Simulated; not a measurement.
# Mg7F16, r2SCAN: a self-consistent calculation at fixed positions

Program: an electronic-structure code (development build), plane waves with its own PAW datasets. The cell is a crystal's, with a point defect. It was generated, and needn't be a real material.

## Input

Lengths are in Å, energies in eV and positions fractional. Keys for the starting density, mixing and convergence are left out.

```yaml
crystal:
  lattice:
    - [4.59569077, 4.59569077, 0.0]
    - [-4.59569077, 4.59569077, 0.0]
    - [0.0, 0.0, 6.06631181]
  atoms:
    - { symbol: Mg, position: [0.0, 0.0, 0.5] }
    - { symbol: Mg, position: [0.5, 0.5, 0.0] }
    - { symbol: Mg, position: [0.5, 0.5, 0.5] }
    - { symbol: Mg, position: [0.5, 0.0, 0.25] }
    - { symbol: Mg, position: [0.5, 0.0, 0.75] }
    - { symbol: Mg, position: [0.0, 0.5, 0.25] }
    - { symbol: Mg, position: [0.0, 0.5, 0.75] }
    - { symbol: F, position: [0.311699433, 0.0, 0.0], spin: 0.1667 }
    - { symbol: F, position: [0.304, 0.0, 0.5] }
    - { symbol: F, position: [0.804, 0.5, 0.0] }
    - { symbol: F, position: [0.804, 0.5, 0.5] }
    - { symbol: F, position: [0.688300567, 0.0, 0.0], spin: 0.1667 }
    - { symbol: F, position: [0.696, 0.0, 0.5] }
    - { symbol: F, position: [0.196, 0.5, 0.0] }
    - { symbol: F, position: [0.196, 0.5, 0.5] }
    - { symbol: F, position: [0.5, 0.696, 0.25] }
    - { symbol: F, position: [0.5, 0.696, 0.75] }
    - { symbol: F, position: [0.0, 0.200952066, 0.256316411], spin: 0.1667 }
    - { symbol: F, position: [0.0, 0.200952066, 0.743683589], spin: 0.1667 }
    - { symbol: F, position: [0.5, 0.304, 0.25] }
    - { symbol: F, position: [0.5, 0.304, 0.75] }
    - { symbol: F, position: [0.0, 0.799047934, 0.256316411], spin: 0.1667 }
    - { symbol: F, position: [0.0, 0.799047934, 0.743683589], spin: 0.1667 }
kpoints:
  mp_grid: { grid: [3, 3, 3], shift: [0.0, 0.0, 0.5] }
magnetization:
  spin_polarized: true
scf:
  occupations: { method: fermi_dirac, width: 0.0913 }
hamiltonian:
  pseudopotentials: { kind: paw }
  xc: r2scan
basis:
  ecutwfc: 500
total_charge: -1
```

## Result

- Free energy: -26470.9736 eV per cell, -1150.9119 eV per atom (its zero depends on the PAW datasets)
- Energy extrapolated to zero smearing: -26470.8851 eV per cell
- Valence electrons: 183
- k-points at the start of the run: 8
- Spin: collinear
- Total spin moment of the cell: about 1.0 μB

Electrons near each atom are the smooth valence density's integral over a sphere (radii in Å: Mg 1.40, F 0.96). The spheres may overlap, only waves up to 11 Å⁻¹ are summed, and the values aren't ionic charges. The spin moments are the program's own, from other spheres that don't overlap.

| Atom | Electrons | Spin moment, μB |
|---|---|---|
| Mg 1 | 10.00 | 0.00 |
| Mg 2 | 9.98 | 0.00 |
| Mg 3 | 9.98 | 0.00 |
| Mg 4 | 10.06 | 0.00 |
| Mg 5 | 10.06 | 0.00 |
| Mg 6 | 10.07 | 0.00 |
| Mg 7 | 10.07 | 0.00 |
| F 8 | 6.70 | 0.20 |
| F 9 | 6.82 | 0.00 |
| F 10 | 6.82 | 0.00 |
| F 11 | 6.82 | 0.01 |
| F 12 | 6.70 | 0.20 |
| F 13 | 6.82 | 0.00 |
| F 14 | 6.82 | 0.00 |
| F 15 | 6.82 | 0.01 |
| F 16 | 6.82 | 0.00 |
| F 17 | 6.82 | 0.00 |
| F 18 | 6.73 | 0.13 |
| F 19 | 6.73 | 0.13 |
| F 20 | 6.82 | 0.00 |
| F 21 | 6.82 | 0.00 |
| F 22 | 6.73 | 0.13 |
| F 23 | 6.73 | 0.13 |

Long-wave Fourier components of the smooth valence density, as its integral over the cell times exp(-iG·r), in electrons:

| h k l | d, Å | Re | Im |
|---|---|---|---|
| 0 1 0 | 6.499 | -9.56 | 0.00 |
| 1 0 0 | 6.499 | -9.26 | 0.00 |
| 0 0 1 | 6.066 | -9.73 | 0.00 |
| 1 1 0 | 4.596 | -9.48 | 0.00 |
| 1 -1 0 | 4.596 | -9.48 | 0.00 |
| 0 1 1 | 4.435 | -8.40 | 0.00 |
| 0 1 -1 | 4.435 | -8.40 | 0.00 |
| 1 0 1 | 4.435 | -9.64 | 0.00 |
| 1 0 -1 | 4.435 | -9.64 | 0.00 |
| 1 1 1 | 3.663 | -8.42 | 0.00 |
| 1 1 -1 | 3.663 | -8.42 | 0.00 |
| 1 -1 1 | 3.663 | -8.42 | 0.00 |
| 1 -1 -1 | 3.663 | -8.42 | 0.00 |
| 0 2 0 | 3.250 | 60.3 | 0.00 |

This state isn't known to be the ground state.
